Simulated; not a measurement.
# NaLi4Sn4, PBE: a self-consistent calculation at fixed positions

Program: an electronic-structure code (development build), plane waves with its own PAW datasets. The cell is a crystal's, with a point defect. It was generated, and needn't be a real material.

## Input

Lengths are in Å, energies in eV and positions fractional. Keys for the starting density, mixing and convergence are left out.

```yaml
crystal:
  lattice:
    - [4.677394, 0.017019, -0.037743]
    - [-2.323958, 3.978233, 0.069927]
    - [-2.418511, 1.452749, 10.267816]
  atoms:
    - { symbol: Na, position: [0.518991, 0.529476, 0.490846] }
    - { symbol: Li, position: [0.594362, 0.427552, 0.778505] }
    - { symbol: Li, position: [0.935136, 0.068695, 0.818523] }
    - { symbol: Sn, position: [0.761171, 0.208009, 0.308685] }
    - { symbol: Sn, position: [0.665677, 0.346982, 0.032428] }
    - { symbol: Li, position: [0.855746, 0.144927, 0.567225] }
    - { symbol: Sn, position: [0.228312, 0.804984, 0.646157] }
    - { symbol: Li, position: [0.078413, 0.945563, 0.192097] }
    - { symbol: Sn, position: [0.306063, 0.666839, 0.94724] }
kpoints:
  mp_grid: { grid: [5, 5, 2], shift: [0.5, 0.5, 0.0] }
magnetization:
  spin_polarized: false
scf:
  occupations: { method: fermi_dirac }
  lower_state_search: "off"
hamiltonian:
  pseudopotentials: { kind: paw }
  xc: pbe
basis:
  ecutwfc: 420
```

## Result

- Free energy: -26402.8226 eV per cell, -2933.6470 eV per atom (its zero depends on the PAW datasets)
- Energy extrapolated to zero smearing: -26402.7687 eV per cell
- Valence electrons: 77
- k-points at the start of the run: 26
- Spin: not polarised

Electrons near each atom are the smooth valence density's integral over a sphere (radii in Å: Na 1.40, Li 1.40, Sn 1.40). The spheres may overlap, only waves up to 11 Å⁻¹ are summed, and the values aren't ionic charges.

| Atom | Electrons |
|---|---|
| Na 1 | 8.37 |
| Li 2 | 2.79 |
| Li 3 | 2.66 |
| Sn 4 | 12.24 |
| Sn 5 | 12.42 |
| Li 6 | 2.86 |
| Sn 7 | 12.31 |
| Li 8 | 2.56 |
| Sn 9 | 12.37 |

Long-wave Fourier components of the smooth valence density, as its integral over the cell times exp(-iG·r), in electrons:

| h k l | d, Å | Re | Im |
|---|---|---|---|
| 0 0 1 | 10.228 | 4.04 | 3.16 |
| 0 0 2 | 5.114 | 11.6 | -0.72 |
| 1 0 0 | 4.012 | -10.4 | 2.87 |
| 1 -1 -1 | 4.000 | -7.45 | -3.51 |
| 0 1 0 | 3.939 | -8.58 | -1.17 |
| 1 0 -1 | 3.915 | -20.3 | 0.22 |
| 0 1 1 | 3.882 | -23.6 | -3.38 |
| 1 -1 0 | 3.863 | -17.9 | -2.01 |
| 1 -1 -2 | 3.602 | 18.4 | -1.35 |
| 1 0 1 | 3.578 | 15.4 | -0.59 |
| 0 1 -1 | 3.500 | 10.8 | -0.91 |
| 0 0 3 | 3.409 | 16.8 | 9.24 |
| 0 1 2 | 3.383 | -11.3 | 0.36 |
| 1 0 -2 | 3.381 | -7.48 | 0.12 |

This state isn't known to be the ground state.
